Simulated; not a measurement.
# CoF6Rb2Na, r2SCAN: a self-consistent calculation at fixed positions

Program: an electronic-structure code (development build), plane waves with its own PAW datasets. The cell is a known structure type with other elements put in, at an estimated volume. It was generated, and needn't be a real material.

## Input

Lengths are in Å, energies in eV and positions fractional. Keys for the starting density, mixing and convergence are left out.

```yaml
crystal:
  lattice:
    - [0.0, 4.240287, 4.240287]
    - [4.240287, 0.0, 4.240287]
    - [4.240287, 4.240287, 0.0]
  atoms:
    - { symbol: Co, position: [0.0, 0.0, 0.0] }
    - { symbol: F, position: [0.7716, 0.2284, 0.2284] }
    - { symbol: F, position: [0.2284, 0.7716, 0.2284] }
    - { symbol: F, position: [0.2284, 0.7716, 0.7716] }
    - { symbol: F, position: [0.7716, 0.2284, 0.7716] }
    - { symbol: F, position: [0.2284, 0.2284, 0.7716] }
    - { symbol: F, position: [0.7716, 0.7716, 0.2284] }
    - { symbol: Rb, position: [0.25, 0.25, 0.25] }
    - { symbol: Rb, position: [0.75, 0.75, 0.75] }
    - { symbol: Na, position: [0.5, 0.5, 0.5] }
kpoints:
  mp_grid: { grid: [4, 4, 4], shift: [0.0, 0.0, 0.0] }
magnetization:
  spin_polarized: false
scf:
  occupations: { method: fermi_dirac, width: 0.0176 }
  lower_state_search: "off"
hamiltonian:
  pseudopotentials: { kind: paw }
  xc: r2scan
basis:
  ecutwfc: 500
```

## Result

- Free energy: -18044.8108 eV per cell, -1804.4811 eV per atom (its zero depends on the PAW datasets)
- Energy extrapolated to zero smearing: -18044.8108 eV per cell
- Valence electrons: 86
- k-points at the start of the run: 8
- Spin: not polarised

Electrons near each atom are the smooth valence density's integral over a sphere (radii in Å: Co 1.39, F 0.96, Rb 1.40, Na 1.40). The spheres may overlap, only waves up to 11 Å⁻¹ are summed, and the values aren't ionic charges.

| Atom | Electrons |
|---|---|
| Co 1 | 17.13 |
| F 2 | 6.71 |
| F 3 | 6.71 |
| F 4 | 6.71 |
| F 5 | 6.71 |
| F 6 | 6.71 |
| F 7 | 6.71 |
| Rb 8 | 7.48 |
| Rb 9 | 7.48 |
| Na 10 | 8.36 |

Long-wave Fourier components of the smooth valence density, as the integral over the cell of the density times exp(-iG·r), in electrons:

| h k l | d, Å | Re | Im |
|---|---|---|---|
| 0 0 1 | 4.896 | 12.2 | 0.00 |
| 0 1 0 | 4.896 | 12.2 | 0.00 |
| 1 0 0 | 4.896 | 12.2 | 0.00 |
| 1 1 1 | 4.896 | 12.2 | 0.00 |
| 0 1 1 | 4.240 | 22.8 | 0.00 |
| 1 0 1 | 4.240 | 22.8 | 0.00 |
| 1 1 0 | 4.240 | 22.8 | 0.00 |
| 0 1 -1 | 2.998 | 17.0 | 0.00 |
| 1 0 -1 | 2.998 | 17.0 | 0.00 |
| 1 1 2 | 2.998 | 17.0 | 0.00 |
| 1 -1 0 | 2.998 | 17.0 | 0.00 |
| 1 2 1 | 2.998 | 17.0 | 0.00 |
| 2 1 1 | 2.998 | 17.0 | 0.00 |
| 0 1 2 | 2.557 | 3.84 | 0.00 |

This state isn't known to be the ground state. Spin polarisation was switched off, and a magnetic state may lie much lower.
